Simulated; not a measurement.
# F6Na2Ag2, r2SCAN: a self-consistent calculation at fixed positions

Program: an electronic-structure code (development build), plane waves with its own PAW datasets. The cell is a known structure type with other elements put in, at an estimated volume. It was generated, and needn't be a real material.

## Input

Lengths are in Å, energies in eV and positions fractional. Keys for the starting density, mixing and convergence are left out.

```yaml
crystal:
  lattice:
    - [3.208557, 0.0, 0.0]
    - [1.604279, -5.332274, 0.0]
    - [0.0, 0.0, -7.847799]
  atoms:
    - { symbol: F, position: [0.9251, 0.1498, 0.75] }
    - { symbol: F, position: [0.0749, 0.8502, 0.25] }
    - { symbol: F, position: [0.6245, 0.751, 0.9431] }
    - { symbol: F, position: [0.3755, 0.249, 0.4431] }
    - { symbol: F, position: [0.3755, 0.249, 0.0569] }
    - { symbol: F, position: [0.6245, 0.751, 0.5569] }
    - { symbol: Na, position: [0.2558, 0.4884, 0.75] }
    - { symbol: Na, position: [0.7442, 0.5116, 0.25] }
    - { symbol: Ag, position: [0.0, 0.0, 0.0] }
    - { symbol: Ag, position: [0.0, 0.0, 0.5] }
kpoints:
  mp_grid: { grid: [6, 4, 3], shift: [0.0, 0.0, 0.0] }
magnetization:
  spin_polarized: false
scf:
  occupations: { method: fermi_dirac }
  lower_state_search: "off"
hamiltonian:
  pseudopotentials: { kind: paw }
  xc: r2scan
basis:
  ecutwfc: 500
```

## Result

- Free energy: -23044.7398 eV per cell, -2304.4740 eV per atom (its zero depends on the PAW datasets)
- Energy extrapolated to zero smearing: -23044.6355 eV per cell
- Valence electrons: 98
- k-points at the start of the run: 28
- Spin: not polarised

Electrons near each atom are the smooth valence density's integral over a sphere (radii in Å: F 0.96, Na 1.40, Ag 1.40). The spheres may overlap, only waves up to 11 Å⁻¹ are summed, and the values aren't ionic charges.

| Atom | Electrons |
|---|---|
| F 1 | 6.72 |
| F 2 | 6.72 |
| F 3 | 6.72 |
| F 4 | 6.72 |
| F 5 | 6.72 |
| F 6 | 6.72 |
| Na 7 | 8.20 |
| Na 8 | 8.20 |
| Ag 9 | 18.14 |
| Ag 10 | 18.14 |

Long-wave Fourier components of the smooth valence density, as the integral over the cell of the density times exp(-iG·r), in electrons:

| h k l | d, Å | Re | Im |
|---|---|---|---|
| 0 1 0 | 5.332 | 24.8 | 0.00 |
| 0 1 1 | 4.410 | 2.46 | 0.00 |
| 0 1 -1 | 4.410 | -2.46 | 0.00 |
| 0 0 2 | 3.924 | 20.9 | 0.00 |
| 0 1 2 | 3.160 | 32.9 | 0.00 |
| 0 1 -2 | 3.160 | 32.9 | 0.00 |
| 1 0 0 | 3.072 | 19.1 | 0.00 |
| 1 1 0 | 3.072 | 19.1 | 0.00 |
| 1 0 1 | 2.861 | 2.88 | 0.00 |
| 1 0 -1 | 2.861 | -2.88 | 0.00 |
| 1 1 1 | 2.861 | -2.88 | 0.00 |
| 1 1 -1 | 2.861 | 2.88 | 0.00 |
| 0 2 0 | 2.666 | 11.8 | 0.00 |
| 0 2 1 | 2.524 | 7.45 | 0.00 |

This state isn't known to be the ground state.
